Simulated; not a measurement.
# Mn2P2Cd2, PBE: a self-consistent calculation at fixed positions

Program: an electronic-structure code (development build), plane waves with its own PAW datasets. The cell is a known structure type with other elements put in, then strained and with its atoms displaced. It was generated, and needn't be a real material.

## Input

Lengths are in Å, energies in eV and positions fractional. Keys for the starting density, mixing and convergence are left out.

```yaml
crystal:
  lattice:
    - [3.950328, -0.012874, -0.005238]
    - [-0.012874, 3.939067, -0.009491]
    - [-0.009767, -0.017698, 7.379873]
  atoms:
    - { symbol: Mn, position: [0.043782, 0.967157, 0.988578] }
    - { symbol: Mn, position: [0.512989, 0.482521, 0.972884] }
    - { symbol: P, position: [0.950621, 0.484713, 0.185374] }
    - { symbol: P, position: [0.529474, 0.016734, 0.81535] }
    - { symbol: Cd, position: [0.019536, 0.506894, 0.634721] }
    - { symbol: Cd, position: [0.475305, 0.988305, 0.355007] }
kpoints:
  mp_grid: { grid: [5, 5, 3], shift: [0.5, 0.5, 0.0] }
magnetization:
  spin_polarized: false
scf:
  occupations: { method: fermi_dirac }
  lower_state_search: "off"
hamiltonian:
  pseudopotentials: { kind: paw }
  xc: pbe
basis:
  ecutwfc: 420
```

## Result

- Free energy: -25817.2694 eV per cell, -4302.8782 eV per atom (its zero depends on the PAW datasets)
- Energy extrapolated to zero smearing: -25817.1183 eV per cell
- Valence electrons: 80
- k-points at the start of the run: 38
- Spin: not polarised

Electrons near each atom are the smooth valence density's integral over a sphere (radii in Å: Mn 1.40, P 1.39, Cd 1.40). The spheres may overlap, only waves up to 11 Å⁻¹ are summed, and the values aren't ionic charges.

| Atom | Electrons |
|---|---|
| Mn 1 | 14.63 |
| Mn 2 | 14.76 |
| P 3 | 4.49 |
| P 4 | 4.82 |
| Cd 5 | 18.55 |
| Cd 6 | 18.55 |

Long-wave Fourier components of the smooth valence density, as its integral over the cell times exp(-iG·r), in electrons:

| h k l | d, Å | Re | Im |
|---|---|---|---|
| 0 0 1 | 7.380 | 7.52 | 2.61 |
| 1 0 0 | 3.950 | -0.45 | -5.26 |
| 0 1 0 | 3.939 | -0.20 | 2.40 |
| 0 0 2 | 3.690 | 13.4 | 5.24 |
| 1 0 -1 | 3.487 | -0.94 | -16.2 |
| 0 1 -1 | 3.482 | 0.28 | 19.2 |
| 1 0 1 | 3.479 | -1.20 | 18.0 |
| 0 1 1 | 3.468 | 1.16 | -19.6 |
| 1 -1 0 | 2.798 | -9.91 | -6.80 |
| 1 1 0 | 2.780 | -7.96 | -1.34 |
| 1 0 -2 | 2.700 | 1.07 | 26.3 |
| 0 1 -2 | 2.699 | -1.01 | -23.6 |
| 1 0 2 | 2.693 | 2.28 | -29.5 |
| 0 1 2 | 2.686 | -1.47 | 25.2 |

This state isn't known to be the ground state.
